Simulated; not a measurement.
# Co2F6K2, r2SCAN: a self-consistent calculation at fixed positions

Program: an electronic-structure code (development build), plane waves with its own PAW datasets. The cell is a known structure type with other elements put in, at an estimated volume. It was generated, and needn't be a real material.

## Input

Lengths are in Å, energies in eV and positions fractional. Keys for the starting density, mixing and convergence are left out.

```yaml
crystal:
  lattice:
    - [0.0, 4.10647467, 4.10647467]
    - [4.10647467, 0.0, 4.10647467]
    - [4.10647467, 4.10647467, 0.0]
  symmetry: { detect: false, time_reversal: true }
  atoms:
    - { symbol: Co, position: [0.0, 0.0, 0.0], spin: 3.0 }
    - { symbol: Co, position: [0.5, 0.5, 0.5], spin: -3.0 }
    - { symbol: F, position: [0.75, 0.25, 0.25] }
    - { symbol: F, position: [0.25, 0.75, 0.75] }
    - { symbol: F, position: [0.25, 0.75, 0.25] }
    - { symbol: F, position: [0.75, 0.25, 0.75] }
    - { symbol: F, position: [0.25, 0.25, 0.75] }
    - { symbol: F, position: [0.75, 0.75, 0.25] }
    - { symbol: K, position: [0.25, 0.25, 0.25] }
    - { symbol: K, position: [0.75, 0.75, 0.75] }
kpoints:
  mp_grid: { grid: [4, 4, 4], shift: [0.0, 0.0, 0.0] }
magnetization:
  spin_polarized: true
scf:
  occupations: { method: fermi_dirac, width: 0.0774 }
hamiltonian:
  pseudopotentials: { kind: paw }
  xc: r2scan
basis:
  ecutwfc: 500
```

## Result

- Free energy: -18215.3699 eV per cell, -1821.5370 eV per atom (its zero depends on the PAW datasets)
- Energy extrapolated to zero smearing: -18215.3699 eV per cell
- Valence electrons: 94
- k-points at the start of the run: 36
- Spin: collinear
- Total spin moment of the cell: about 0.0 μB

Electrons near each atom are the smooth valence density's integral over a sphere (radii in Å: Co 1.39, F 0.96, K 1.40). The spheres may overlap, only waves up to 11 Å⁻¹ are summed, and the values aren't ionic charges. The spin moments are the program's own, from other spheres that don't overlap.

| Atom | Electrons | Spin moment, μB |
|---|---|---|
| Co 1 | 16.34 | 2.60 |
| Co 2 | 16.34 | -2.60 |
| F 3 | 6.74 | 0.00 |
| F 4 | 6.74 | 0.00 |
| F 5 | 6.74 | 0.00 |
| F 6 | 6.74 | 0.00 |
| F 7 | 6.74 | 0.00 |
| F 8 | 6.74 | 0.00 |
| K 9 | 7.80 | 0.00 |
| K 10 | 7.80 | 0.00 |

Long-wave Fourier components of the smooth valence density, as its integral over the cell times exp(-iG·r), in electrons:

| h k l | d, Å | Re | Im |
|---|---|---|---|
| 0 1 1 | 4.106 | 27.8 | 0.00 |
| 1 0 1 | 4.106 | 27.8 | 0.00 |
| 1 1 0 | 4.106 | 27.8 | 0.00 |
| 1 2 1 | 2.904 | 23.3 | 0.00 |
| 2 1 1 | 2.904 | 23.3 | 0.00 |
| 0 1 -1 | 2.904 | 23.3 | 0.00 |
| 1 0 -1 | 2.904 | 23.3 | 0.00 |
| 1 1 2 | 2.904 | 23.4 | 0.00 |
| 1 -1 0 | 2.904 | 23.3 | 0.00 |
| 0 1 2 | 2.476 | -0.03 | 0.00 |
| 0 2 1 | 2.476 | 0.04 | 0.00 |
| 1 0 2 | 2.476 | -0.03 | 0.00 |
| 1 1 -1 | 2.476 | -0.07 | 0.00 |
| 1 2 2 | 2.476 | 0.03 | 0.00 |

This state isn't known to be the ground state.
